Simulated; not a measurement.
# Sb2Pd4, r2SCAN: a self-consistent calculation at fixed positions

Program: an electronic-structure code (development build), plane waves with its own PAW datasets. The cell is a known structure type with other elements put in, at an estimated volume. It was generated, and needn't be a real material.

## Input

Lengths are in Å, energies in eV and positions fractional. Keys for the starting density, mixing and convergence are left out.

```yaml
crystal:
  lattice:
    - [4.947435, 0.0, 0.0]
    - [0.0, 4.947435, 0.0]
    - [0.0, 0.0, 4.947435]
  atoms:
    - { symbol: Sb, position: [0.0, 0.0, 0.0] }
    - { symbol: Sb, position: [0.5, 0.5, 0.5] }
    - { symbol: Pd, position: [0.25, 0.25, 0.25] }
    - { symbol: Pd, position: [0.25, 0.75, 0.75] }
    - { symbol: Pd, position: [0.75, 0.75, 0.25] }
    - { symbol: Pd, position: [0.75, 0.25, 0.75] }
kpoints:
  mp_grid: { grid: [4, 4, 4], shift: [0.5, 0.5, 0.5] }
magnetization:
  spin_polarized: false
scf:
  occupations: { method: gaussian, width: 0.1525 }
  lower_state_search: "off"
hamiltonian:
  pseudopotentials: { kind: paw }
  xc: r2scan
basis:
  ecutwfc: 500
```

## Result

- Free energy: -40927.5730 eV per cell, -6821.2622 eV per atom (its zero depends on the PAW datasets)
- Energy extrapolated to zero smearing: -40927.5303 eV per cell
- Valence electrons: 102
- k-points at the start of the run: 4
- Spin: not polarised

Electrons near each atom are the smooth valence density's integral over a sphere (radii in Å: Sb 1.40, Pd 1.40). The spheres may overlap, only waves up to 11 Å⁻¹ are summed, and the values aren't ionic charges.

| Atom | Electrons |
|---|---|
| Sb 1 | 14.69 |
| Sb 2 | 14.69 |
| Pd 3 | 17.91 |
| Pd 4 | 17.91 |
| Pd 5 | 17.91 |
| Pd 6 | 17.91 |

Long-wave Fourier components of the smooth valence density, as its integral over the cell times exp(-iG·r), in electrons:

| h k l | d, Å | Re | Im |
|---|---|---|---|
| 0 1 1 | 3.498 | 19.8 | 0.00 |
| 0 1 -1 | 3.498 | 19.8 | 0.00 |
| 1 0 1 | 3.498 | 19.8 | 0.00 |
| 1 0 -1 | 3.498 | 19.8 | 0.00 |
| 1 1 0 | 3.498 | 19.8 | 0.00 |
| 1 -1 0 | 3.498 | 19.8 | 0.00 |
| 1 1 1 | 2.856 | 0.00 | 44.8 |
| 1 1 -1 | 2.856 | 0.00 | -44.8 |
| 1 -1 1 | 2.856 | 0.00 | -44.8 |
| 1 -1 -1 | 2.856 | 0.00 | 44.8 |
| 0 0 2 | 2.474 | -24.2 | 0.00 |
| 0 2 0 | 2.474 | -24.2 | 0.00 |
| 2 0 0 | 2.474 | -24.2 | 0.00 |
| 1 1 2 | 2.020 | 11.8 | 0.00 |

This state isn't known to be the ground state.
